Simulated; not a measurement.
# CdPtC6N6, r2SCAN: a self-consistent calculation at fixed positions

Program: an electronic-structure code (development build), plane waves with its own PAW datasets. The cell is a known structure type with other elements put in, at an estimated volume. It was generated, and needn't be a real material.

## Input

Lengths are in Å, energies in eV and positions fractional. Keys for the starting density, mixing and convergence are left out.

```yaml
crystal:
  lattice:
    - [0.0, 5.42015, 5.42015]
    - [5.42015, 0.0, 5.42015]
    - [5.42015, 5.42015, 0.0]
  atoms:
    - { symbol: Cd, position: [0.5, 0.5, 0.5] }
    - { symbol: Pt, position: [0.0, 0.0, 0.0] }
    - { symbol: C, position: [0.193, 0.193, 0.807] }
    - { symbol: C, position: [0.807, 0.807, 0.193] }
    - { symbol: C, position: [0.807, 0.193, 0.193] }
    - { symbol: C, position: [0.193, 0.807, 0.807] }
    - { symbol: C, position: [0.193, 0.807, 0.193] }
    - { symbol: C, position: [0.807, 0.193, 0.807] }
    - { symbol: "N", position: [0.2969, 0.2969, 0.7031] }
    - { symbol: "N", position: [0.7031, 0.7031, 0.2969] }
    - { symbol: "N", position: [0.7031, 0.2969, 0.2969] }
    - { symbol: "N", position: [0.2969, 0.7031, 0.7031] }
    - { symbol: "N", position: [0.2969, 0.7031, 0.2969] }
    - { symbol: "N", position: [0.7031, 0.2969, 0.7031] }
kpoints:
  mp_grid: { grid: [3, 3, 3], shift: [0.0, 0.0, 0.0] }
magnetization:
  spin_polarized: false
scf:
  occupations: { method: gaussian, width: 0.12 }
  lower_state_search: "off"
hamiltonian:
  pseudopotentials: { kind: paw }
  xc: r2scan
basis:
  ecutwfc: 500
```

## Result

- Free energy: -24618.3394 eV per cell, -1758.4528 eV per atom (its zero depends on the PAW datasets)
- Energy extrapolated to zero smearing: -24618.3394 eV per cell
- Valence electrons: 92
- k-points at the start of the run: 4
- Spin: not polarised

Electrons near each atom are the smooth valence density's integral over a sphere (radii in Å: Cd 1.40, Pt 1.40, C 1.06, N 1.02). The spheres may overlap, only waves up to 11 Å⁻¹ are summed, and the values aren't ionic charges.

| Atom | Electrons |
|---|---|
| Cd 1 | 18.95 |
| Pt 2 | 17.40 |
| C 3 | 4.74 |
| C 4 | 4.74 |
| C 5 | 4.74 |
| C 6 | 4.74 |
| C 7 | 4.74 |
| C 8 | 4.74 |
| N 9 | 5.43 |
| N 10 | 5.43 |
| N 11 | 5.43 |
| N 12 | 5.43 |
| N 13 | 5.43 |
| N 14 | 5.43 |

Long-wave Fourier components of the smooth valence density, as its integral over the cell times exp(-iG·r), in electrons:

| h k l | d, Å | Re | Im |
|---|---|---|---|
| 0 0 1 | 6.259 | -3.02 | 0.00 |
| 0 1 0 | 6.259 | -3.02 | 0.00 |
| 1 0 0 | 6.259 | -3.02 | 0.00 |
| 1 1 1 | 6.259 | -3.02 | 0.00 |
| 0 1 1 | 5.420 | 50.9 | 0.00 |
| 1 0 1 | 5.420 | 50.9 | 0.00 |
| 1 1 0 | 5.420 | 50.9 | 0.00 |
| 0 1 -1 | 3.833 | 20.2 | 0.00 |
| 1 0 -1 | 3.833 | 20.2 | 0.00 |
| 1 1 2 | 3.833 | 20.2 | 0.00 |
| 1 2 1 | 3.833 | 20.2 | 0.00 |
| 1 -1 0 | 3.833 | 20.2 | 0.00 |
| 2 1 1 | 3.833 | 20.2 | 0.00 |
| 0 1 2 | 3.268 | -2.11 | 0.00 |

This state isn't known to be the ground state.
